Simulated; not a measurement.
# NaZn4Sb3, PBE: a self-consistent calculation at fixed positions

Program: an electronic-structure code (development build), plane waves with its own PAW datasets. The cell is a known structure type with other elements put in, at an estimated volume. It was generated, and needn't be a real material.

## Input

Lengths are in Å, energies in eV and positions fractional. Keys for the starting density, mixing and convergence are left out.

```yaml
crystal:
  lattice:
    - [2.182986, 3.781035, 0.0]
    - [-2.182986, 3.781035, 0.0]
    - [0.0, -2.52069, 11.469738]
  atoms:
    - { symbol: Na, position: [0.5, 0.5, 0.5] }
    - { symbol: Zn, position: [0.09206, 0.09206, 0.27618] }
    - { symbol: Zn, position: [0.90794, 0.90794, 0.72382] }
    - { symbol: Zn, position: [0.3006, 0.3006, 0.9018] }
    - { symbol: Zn, position: [0.6994, 0.6994, 0.0982] }
    - { symbol: Sb, position: [0.22599, 0.22599, 0.67797] }
    - { symbol: Sb, position: [0.77401, 0.77401, 0.32203] }
    - { symbol: Sb, position: [0.0, 0.0, 0.0] }
kpoints:
  mp_grid: { grid: [5, 5, 2], shift: [0.5, 0.5, 0.0] }
magnetization:
  spin_polarized: false
scf:
  occupations: { method: fermi_dirac, width: 0.0216 }
  lower_state_search: "off"
hamiltonian:
  pseudopotentials: { kind: paw }
  xc: pbe
basis:
  ecutwfc: 420
```

## Result

- Free energy: -34216.7067 eV per cell, -4277.0883 eV per atom (its zero depends on the PAW datasets)
- Energy extrapolated to zero smearing: -34216.7059 eV per cell
- Valence electrons: 102
- k-points at the start of the run: 18
- Spin: not polarised

Electrons near each atom are the smooth valence density's integral over a sphere (radii in Å: Na 1.40, Zn 1.40, Sb 1.40). The spheres may overlap, only waves up to 11 Å⁻¹ are summed, and the values aren't ionic charges.

| Atom | Electrons |
|---|---|
| Na 1 | 8.23 |
| Zn 2 | 11.32 |
| Zn 3 | 11.32 |
| Zn 4 | 11.23 |
| Zn 5 | 11.23 |
| Sb 6 | 13.35 |
| Sb 7 | 13.35 |
| Sb 8 | 13.20 |

Long-wave Fourier components of the smooth valence density, as its integral over the cell times exp(-iG·r), in electrons:

| h k l | d, Å | Re | Im |
|---|---|---|---|
| 0 0 1 | 11.470 | 8.25 | 0.00 |
| 0 0 2 | 5.735 | -8.19 | 0.00 |
| 0 0 3 | 3.823 | 27.9 | 0.00 |
| 1 1 -1 | 3.758 | 16.3 | 0.00 |
| 0 1 0 | 3.758 | 16.3 | 0.00 |
| 1 0 0 | 3.758 | 16.3 | 0.00 |
| 1 1 0 | 3.693 | -9.83 | 0.00 |
| 0 1 -1 | 3.693 | -9.84 | 0.00 |
| 1 0 -1 | 3.693 | -9.84 | 0.00 |
| 0 1 1 | 3.461 | 26.4 | 0.00 |
| 1 1 -2 | 3.461 | 26.3 | 0.00 |
| 1 0 1 | 3.461 | 26.4 | 0.00 |
| 1 1 1 | 3.314 | -18.9 | 0.00 |
| 0 1 -2 | 3.314 | -18.9 | 0.00 |

This state isn't known to be the ground state.
